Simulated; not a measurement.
# Ti6Pd2, a composed functional: a self-consistent calculation at fixed positions

Program: an electronic-structure code (development build), plane waves with its own PAW datasets. The cell is a known structure type with other elements put in, at an estimated volume. It was generated, and needn't be a real material.

## Input

Lengths are in Å, energies in eV and positions fractional. Keys for the starting density, mixing and convergence are left out.

```yaml
crystal:
  lattice:
    - [4.956503, 0.0, 0.0]
    - [0.0, 4.956503, 0.0]
    - [0.0, 0.0, 4.956503]
  atoms:
    - { symbol: Ti, position: [0.25, 0.0, 0.5] }
    - { symbol: Ti, position: [0.5, 0.75, 0.0] }
    - { symbol: Ti, position: [0.75, 0.0, 0.5] }
    - { symbol: Ti, position: [0.5, 0.25, 0.0] }
    - { symbol: Ti, position: [0.0, 0.5, 0.75] }
    - { symbol: Ti, position: [0.0, 0.5, 0.25] }
    - { symbol: Pd, position: [0.0, 0.0, 0.0] }
    - { symbol: Pd, position: [0.5, 0.5, 0.5] }
kpoints:
  mp_grid: { grid: [4, 4, 4], shift: [0.0, 0.0, 0.0] }
magnetization:
  spin_polarized: false
scf:
  occupations: { method: fermi_dirac }
  lower_state_search: "off"
hamiltonian:
  pseudopotentials: { kind: paw }
  xc: { exchange: r2scan, correlation: pbe }
basis:
  ecutwfc: 500
```

## Result

- Free energy: -28997.7007 eV per cell, -3624.7126 eV per atom (its zero depends on the PAW datasets)
- Energy extrapolated to zero smearing: -28997.5475 eV per cell
- Valence electrons: 108
- k-points at the start of the run: 10
- Spin: not polarised

Electrons near each atom are the smooth valence density's integral over a sphere (radii in Å: Ti 1.40, Pd 1.40). The spheres may overlap, only waves up to 11 Å⁻¹ are summed, and the values aren't ionic charges.

| Atom | Electrons |
|---|---|
| Ti 1 | 11.12 |
| Ti 2 | 11.12 |
| Ti 3 | 11.12 |
| Ti 4 | 11.12 |
| Ti 5 | 11.12 |
| Ti 6 | 11.12 |
| Pd 7 | 17.62 |
| Pd 8 | 17.62 |

Long-wave Fourier components of the smooth valence density, as its integral over the cell times exp(-iG·r), in electrons:

| h k l | d, Å | Re | Im |
|---|---|---|---|
| 0 1 1 | 3.505 | 9.57 | 0.00 |
| 0 1 -1 | 3.505 | 9.57 | 0.00 |
| 1 0 1 | 3.505 | 9.57 | 0.00 |
| 1 0 -1 | 3.505 | 9.57 | 0.00 |
| 1 1 0 | 3.505 | 9.57 | 0.00 |
| 1 -1 0 | 3.505 | 9.57 | 0.00 |
| 0 0 2 | 2.478 | 32.0 | 0.00 |
| 0 2 0 | 2.478 | 32.0 | 0.00 |
| 2 0 0 | 2.478 | 32.0 | 0.00 |
| 0 1 2 | 2.217 | 21.6 | 0.00 |
| 0 1 -2 | 2.217 | 21.6 | 0.00 |
| 0 2 1 | 2.217 | -21.6 | 0.00 |
| 0 2 -1 | 2.217 | -21.6 | 0.00 |
| 1 0 2 | 2.217 | -21.6 | 0.00 |

This state isn't known to be the ground state.
